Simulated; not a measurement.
# Pr2O2Br2, r2SCAN: a self-consistent calculation at fixed positions

Program: an electronic-structure code (development build), plane waves with its own PAW datasets. The cell matches entry 2232654 of the Crystallography Open Database, at 1.006 times its volume per atom.

## Input

Lengths are in Å, energies in eV and positions fractional. Keys for the starting density, mixing and convergence are left out.

```yaml
crystal:
  lattice:
    - [4.075443, 0.0, 0.0]
    - [0.0, 4.075443, 0.0]
    - [0.0, 0.0, 7.482217]
  atoms:
    - { symbol: Pr, position: [0.25, 0.25, 0.15763] }
    - { symbol: Pr, position: [0.75, 0.75, 0.84237] }
    - { symbol: O, position: [0.75, 0.25, 0.0] }
    - { symbol: O, position: [0.25, 0.75, 0.0] }
    - { symbol: Br, position: [0.25, 0.25, 0.64087] }
    - { symbol: Br, position: [0.75, 0.75, 0.35913] }
kpoints:
  mp_grid: { grid: [5, 5, 3], shift: [0.0, 0.0, 0.0] }
magnetization:
  spin_polarized: false
scf:
  occupations: { method: gaussian, width: 0.1073 }
  lower_state_search: standard
hamiltonian:
  pseudopotentials: { kind: paw }
  xc: r2scan
basis:
  ecutwfc: 500
```

## Result

- Free energy: -20630.8940 eV per cell, -3438.4823 eV per atom (its zero depends on the PAW datasets)
- Energy extrapolated to zero smearing: -20630.7857 eV per cell
- Valence electrons: 52
- k-points at the start of the run: 38 (the crystal's symmetry wasn't imposed)
- Spin: not polarised

Electrons near each atom are the smooth valence density's integral over a sphere (radii in Å: Pr 1.40, O 0.95, Br 1.40). The spheres may overlap, only waves up to 11 Å⁻¹ are summed, and the values aren't ionic charges.

| Atom | Electrons |
|---|---|
| Pr 1 | 10.40 |
| Pr 2 | 10.40 |
| O 3 | 5.74 |
| O 4 | 5.74 |
| Br 5 | 6.15 |
| Br 6 | 6.15 |

Long-wave Fourier components of the smooth valence density, as its integral over the cell times exp(-iG·r), in electrons:

| h k l | d, Å | Re | Im |
|---|---|---|---|
| 0 0 1 | 7.482 | 15.9 | 0.00 |
| 0 0 2 | 3.741 | 2.88 | 0.00 |
| 0 1 1 | 3.579 | -5.65 | 0.00 |
| 0 1 -1 | 3.579 | 5.65 | 0.00 |
| 1 0 1 | 3.579 | -5.64 | 0.00 |
| 1 0 -1 | 3.579 | 5.64 | 0.00 |
| 1 1 0 | 2.882 | -6.98 | 0.00 |
| 1 -1 0 | 2.882 | 6.98 | 0.00 |
| 0 1 2 | 2.756 | -13.9 | 0.00 |
| 0 1 -2 | 2.756 | 13.9 | 0.00 |
| 1 0 2 | 2.756 | -13.9 | 0.00 |
| 1 0 -2 | 2.756 | 13.9 | 0.00 |
| 1 1 1 | 2.689 | 6.13 | 0.00 |
| 1 1 -1 | 2.689 | 6.13 | 0.00 |

This state isn't known to be the ground state.
